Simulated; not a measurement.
# Br8SiI3, r2SCAN: a self-consistent calculation at fixed positions

Program: an electronic-structure code (development build), plane waves with its own PAW datasets. The cell is a known structure type with other elements put in, at an estimated volume. It was generated, and needn't be a real material.

## Input

Lengths are in Å, energies in eV and positions fractional. Keys for the starting density, mixing and convergence are left out.

```yaml
crystal:
  lattice:
    - [7.178881, 0.0, 0.0]
    - [1.054632, 7.124745, 0.0]
    - [0.984642, 0.081096, 7.826788]
  atoms:
    - { symbol: Br, position: [0.50023, 0.24321, 0.91687] }
    - { symbol: Br, position: [0.49977, 0.75679, 0.08313] }
    - { symbol: Br, position: [0.83411, 0.22296, 0.49312] }
    - { symbol: Br, position: [0.16589, 0.77704, 0.50688] }
    - { symbol: Br, position: [0.71984, 0.70372, 0.43366] }
    - { symbol: Br, position: [0.28016, 0.29628, 0.56634] }
    - { symbol: Si, position: [0.0, 0.5, 0.5] }
    - { symbol: I, position: [0.0, 0.0, 0.0] }
    - { symbol: I, position: [0.65577, 0.2333, 0.16952] }
    - { symbol: I, position: [0.34423, 0.7667, 0.83048] }
    - { symbol: Br, position: [0.10925, 0.46646, 0.20112] }
    - { symbol: Br, position: [0.89075, 0.53354, 0.79888] }
kpoints:
  mp_grid: { grid: [3, 3, 3], shift: [0.0, 0.0, 0.5] }
magnetization:
  spin_polarized: false
scf:
  occupations: { method: gaussian, width: 0.0787 }
  lower_state_search: "off"
hamiltonian:
  pseudopotentials: { kind: paw }
  xc: r2scan
basis:
  ecutwfc: 500
```

## Result

- Free energy: -45568.5708 eV per cell, -3797.3809 eV per atom (its zero depends on the PAW datasets)
- Energy extrapolated to zero smearing: -45568.5481 eV per cell
- Valence electrons: 111
- k-points at the start of the run: 14
- Spin: not polarised

Electrons near each atom are the smooth valence density's integral over a sphere (radii in Å: Br 1.40, Si 1.40, I 1.40). The spheres may overlap, only waves up to 11 Å⁻¹ are summed, and the values aren't ionic charges.

| Atom | Electrons |
|---|---|
| Br 1 | 6.10 |
| Br 2 | 6.10 |
| Br 3 | 6.06 |
| Br 4 | 6.06 |
| Br 5 | 6.06 |
| Br 6 | 6.06 |
| Si 7 | 3.38 |
| I 8 | 14.94 |
| I 9 | 14.99 |
| I 10 | 14.99 |
| Br 11 | 6.07 |
| Br 12 | 6.07 |

Long-wave Fourier components of the smooth valence density, as its integral over the cell times exp(-iG·r), in electrons:

| h k l | d, Å | Re | Im |
|---|---|---|---|
| 0 0 1 | 7.827 | 18.0 | 0.00 |
| 0 1 0 | 7.124 | 2.72 | 0.00 |
| 1 0 0 | 7.048 | 2.58 | 0.00 |
| 1 0 1 | 5.588 | 12.3 | 0.00 |
| 1 1 0 | 5.416 | 23.7 | 0.00 |
| 0 1 1 | 5.296 | -1.28 | 0.00 |
| 0 1 -1 | 5.242 | 33.4 | 0.00 |
| 1 0 -1 | 4.946 | -23.3 | 0.00 |
| 1 -1 0 | 4.685 | -16.2 | 0.00 |
| 1 1 1 | 4.682 | 33.3 | 0.00 |
| 1 1 -1 | 4.256 | 8.21 | 0.00 |
| 1 -1 1 | 4.158 | 0.79 | 0.00 |
| 0 0 2 | 3.913 | 12.0 | 0.00 |
| 1 -1 -1 | 3.894 | 0.18 | 0.00 |

This state isn't known to be the ground state.
